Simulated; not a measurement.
# AgCrSe2, r2SCAN: a self-consistent calculation at fixed positions

Program: an electronic-structure code (development build), plane waves with its own PAW datasets. The cell is strained, with displaced atoms. It was generated, and needn't be a real material.

## Input

Lengths are in Å, energies in eV and positions fractional. Keys for the starting density, mixing and convergence are left out.

```yaml
crystal:
  lattice:
    - [1.933136, 3.080173, -0.024535]
    - [-1.849049, 3.031625, 0.06251]
    - [-2.044267, 1.036467, 7.125141]
  atoms:
    - { symbol: Ag, position: [0.136884, 0.701924, 0.464264] }
    - { symbol: Cr, position: [0.005636, 0.987286, 0.012237] }
    - { symbol: Se, position: [0.268755, 0.447804, 0.810059] }
    - { symbol: Se, position: [0.745002, 0.515586, 0.213132] }
kpoints:
  mp_grid: { grid: [6, 6, 3], shift: [0.5, 0.0, 0.5] }
magnetization:
  spin_polarized: false
scf:
  occupations: { method: cold, width: 0.0119 }
  lower_state_search: "off"
hamiltonian:
  pseudopotentials: { kind: paw }
  xc: r2scan
basis:
  ecutwfc: 500
```

## Result

- Free energy: -21942.8789 eV per cell, -5485.7197 eV per atom (its zero depends on the PAW datasets)
- Energy extrapolated to zero smearing: -21942.8789 eV per cell
- Valence electrons: 65
- k-points at the start of the run: 54
- Spin: not polarised

Electrons near each atom are the smooth valence density's integral over a sphere (radii in Å: Ag 1.40, Cr 1.40, Se 1.40). The spheres may overlap, only waves up to 11 Å⁻¹ are summed, and the values aren't ionic charges.

| Atom | Electrons |
|---|---|
| Ag 1 | 18.04 |
| Cr 2 | 13.31 |
| Se 3 | 15.16 |
| Se 4 | 15.20 |

Long-wave Fourier components of the smooth valence density, as its integral over the cell times exp(-iG·r), in electrons:

| h k l | d, Å | Re | Im |
|---|---|---|---|
| 0 0 1 | 7.069 | 4.59 | -5.48 |
| 0 0 2 | 3.535 | 3.32 | 7.35 |
| 1 0 0 | 3.199 | 16.7 | -10.3 |
| 0 1 1 | 3.162 | 14.2 | -11.4 |
| 1 0 -1 | 3.139 | -18.3 | 11.3 |
| 1 1 0 | 3.018 | 13.1 | 11.0 |
| 0 1 0 | 3.004 | -15.6 | 10.4 |
| 1 1 1 | 2.946 | -16.1 | -12.1 |
| 0 1 2 | 2.781 | 19.7 | 7.49 |
| 1 0 1 | 2.732 | 18.0 | 3.82 |
| 1 1 -1 | 2.632 | 18.1 | -4.48 |
| 1 0 -2 | 2.624 | 1.34 | -11.0 |
| 1 1 2 | 2.494 | 0.68 | 10.6 |
| 0 1 -1 | 2.487 | -0.38 | -11.3 |

This state isn't known to be the ground state.
